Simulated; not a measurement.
# O6B2Ho2, a composed functional: a self-consistent calculation at fixed positions

Program: an electronic-structure code (development build), plane waves with its own PAW datasets. The cell is a known structure type with other elements put in, at an estimated volume. It was generated, and needn't be a real material.

## Input

Lengths are in Å, energies in eV and positions fractional. Keys for the starting density, mixing and convergence are left out.

```yaml
crystal:
  lattice:
    - [2.046312, 3.544316, 0.0]
    - [-2.046312, 3.544316, 0.0]
    - [0.0, 0.0, 8.54445]
  atoms:
    - { symbol: O, position: [0.148, 0.148, 0.25] }
    - { symbol: O, position: [0.852, 0.296, 0.75] }
    - { symbol: O, position: [0.704, 0.148, 0.25] }
    - { symbol: O, position: [0.852, 0.852, 0.75] }
    - { symbol: O, position: [0.148, 0.704, 0.25] }
    - { symbol: O, position: [0.296, 0.852, 0.75] }
    - { symbol: B, position: [0.3333, 0.3334, 0.25] }
    - { symbol: B, position: [0.6666, 0.6667, 0.75] }
    - { symbol: Ho, position: [0.0, 0.0, 0.0] }
    - { symbol: Ho, position: [0.0, 0.0, 0.5] }
kpoints:
  mp_grid: { grid: [5, 5, 2], shift: [0.0, 0.0, 0.0] }
magnetization:
  spin_polarized: false
scf:
  occupations: { method: fermi_dirac, width: 0.0621 }
  lower_state_search: standard
hamiltonian:
  pseudopotentials: { kind: paw }
  xc: { exchange: r2scan, correlation: pbe }
basis:
  ecutwfc: 500
```

## Result

- Free energy: -26371.3064 eV per cell, -2637.1306 eV per atom (its zero depends on the PAW datasets)
- Energy extrapolated to zero smearing: -26371.1082 eV per cell
- Valence electrons: 84
- k-points at the start of the run: 18
- Spin: not polarised

Electrons near each atom are the smooth valence density's integral over a sphere (radii in Å: O 0.95, B 1.15, Ho 1.40). The spheres may overlap, only waves up to 11 Å⁻¹ are summed, and the values aren't ionic charges.

| Atom | Electrons |
|---|---|
| O 1 | 5.98 |
| O 2 | 5.98 |
| O 3 | 5.98 |
| O 4 | 5.98 |
| O 5 | 5.98 |
| O 6 | 5.98 |
| B 7 | 6.28 |
| B 8 | 6.28 |
| Ho 9 | 18.90 |
| Ho 10 | 18.90 |

Long-wave Fourier components of the smooth valence density, as its integral over the cell times exp(-iG·r), in electrons:

| h k l | d, Å | Re | Im |
|---|---|---|---|
| 0 0 2 | 4.272 | -3.10 | 0.00 |
| 0 1 0 | 3.544 | 37.4 | 0.00 |
| 1 0 0 | 3.544 | 37.4 | 0.00 |
| 1 1 0 | 3.544 | 37.4 | 0.00 |
| 0 1 1 | 3.274 | -8.52 | 0.00 |
| 0 1 -1 | 3.274 | 8.52 | 0.00 |
| 1 0 1 | 3.274 | -8.52 | 0.00 |
| 1 0 -1 | 3.274 | 8.52 | 0.00 |
| 1 1 1 | 3.274 | 8.52 | 0.00 |
| 1 1 -1 | 3.274 | -8.52 | 0.00 |
| 0 1 2 | 2.728 | 19.0 | 0.00 |
| 0 1 -2 | 2.728 | 19.0 | 0.00 |
| 1 0 2 | 2.728 | 19.0 | 0.00 |
| 1 0 -2 | 2.728 | 19.0 | 0.00 |

This state isn't known to be the ground state.
